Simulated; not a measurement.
# Rb2Ga14, r2SCAN: a self-consistent calculation at fixed positions

Program: an electronic-structure code (development build), plane waves with its own PAW datasets. The cell is strained, with displaced atoms. It was generated, and needn't be a real material.

## Input

Lengths are in Å, energies in eV and positions fractional. Keys for the starting density, mixing and convergence are left out.

```yaml
crystal:
  lattice:
    - [6.929988, 0.18252, -0.091042]
    - [-3.306927, 5.711536, 0.089432]
    - [-3.543615, 1.916132, 9.666248]
  atoms:
    - { symbol: Rb, position: [0.194752, 0.801417, 0.585945] }
    - { symbol: Rb, position: [0.796571, 0.215745, 0.422355] }
    - { symbol: Ga, position: [0.177058, 0.814218, 0.929436] }
    - { symbol: Ga, position: [0.185114, 0.429211, 0.93876] }
    - { symbol: Ga, position: [0.56341, 0.835774, 0.935661] }
    - { symbol: Ga, position: [0.835514, 0.205269, 0.056192] }
    - { symbol: Ga, position: [0.413915, 0.170273, 0.068848] }
    - { symbol: Ga, position: [0.806226, 0.551155, 0.048731] }
    - { symbol: Ga, position: [0.475811, 0.528357, 0.367529] }
    - { symbol: Ga, position: [0.55699, 0.479518, 0.628633] }
    - { symbol: Ga, position: [0.215459, 0.780699, 0.222041] }
    - { symbol: Ga, position: [0.227916, 0.210296, 0.231157] }
    - { symbol: Ga, position: [0.791193, 0.767036, 0.241236] }
    - { symbol: Ga, position: [0.79912, 0.240801, 0.772144] }
    - { symbol: Ga, position: [0.200138, 0.225499, 0.773285] }
    - { symbol: Ga, position: [0.792711, 0.773532, 0.772078] }
kpoints:
  mp_grid: { grid: [3, 3, 2], shift: [0.5, 0.0, 0.0] }
magnetization:
  spin_polarized: false
scf:
  occupations: { method: fermi_dirac, width: 0.0361 }
  lower_state_search: "off"
hamiltonian:
  pseudopotentials: { kind: paw }
  xc: r2scan
basis:
  ecutwfc: 500
```

## Result

- Free energy: -59620.7001 eV per cell, -3726.2938 eV per atom (its zero depends on the PAW datasets)
- Energy extrapolated to zero smearing: -59620.6938 eV per cell
- Valence electrons: 200
- k-points at the start of the run: 10
- Spin: not polarised

Electrons near each atom are the smooth valence density's integral over a sphere (radii in Å: Rb 1.40, Ga 1.40). The spheres may overlap, only waves up to 11 Å⁻¹ are summed, and the values aren't ionic charges.

| Atom | Electrons |
|---|---|
| Rb 1 | 7.46 |
| Rb 2 | 7.48 |
| Ga 3 | 12.14 |
| Ga 4 | 12.15 |
| Ga 5 | 11.95 |
| Ga 6 | 12.09 |
| Ga 7 | 12.05 |
| Ga 8 | 12.04 |
| Ga 9 | 12.02 |
| Ga 10 | 11.99 |
| Ga 11 | 11.87 |
| Ga 12 | 11.95 |
| Ga 13 | 11.84 |
| Ga 14 | 11.95 |
| Ga 15 | 11.90 |
| Ga 16 | 11.96 |

Long-wave Fourier components of the smooth valence density, as the integral over the cell of the density times exp(-iG·r), in electrons:

| h k l | d, Å | Re | Im |
|---|---|---|---|
| 0 0 1 | 9.603 | 47.5 | 1.72 |
| 1 0 0 | 5.938 | -1.72 | 0.35 |
| 1 -1 -1 | 5.726 | -5.74 | 3.34 |
| 0 1 0 | 5.664 | -11.0 | -1.54 |
| 1 0 -1 | 5.639 | 22.5 | -8.47 |
| 0 1 1 | 5.408 | 16.7 | -3.72 |
| 1 -1 0 | 5.328 | 17.6 | -5.96 |
| 0 0 2 | 4.801 | -12.0 | 3.54 |
| 1 0 1 | 4.614 | 3.42 | 0.58 |
| 1 -1 -2 | 4.590 | -4.39 | 0.83 |
| 0 1 -1 | 4.480 | 5.25 | -1.01 |
| 1 0 -2 | 4.218 | -18.5 | 0.71 |
| 0 1 2 | 4.120 | -20.4 | -3.00 |
| 1 -1 1 | 4.027 | -28.3 | -0.85 |

This state isn't known to be the ground state.
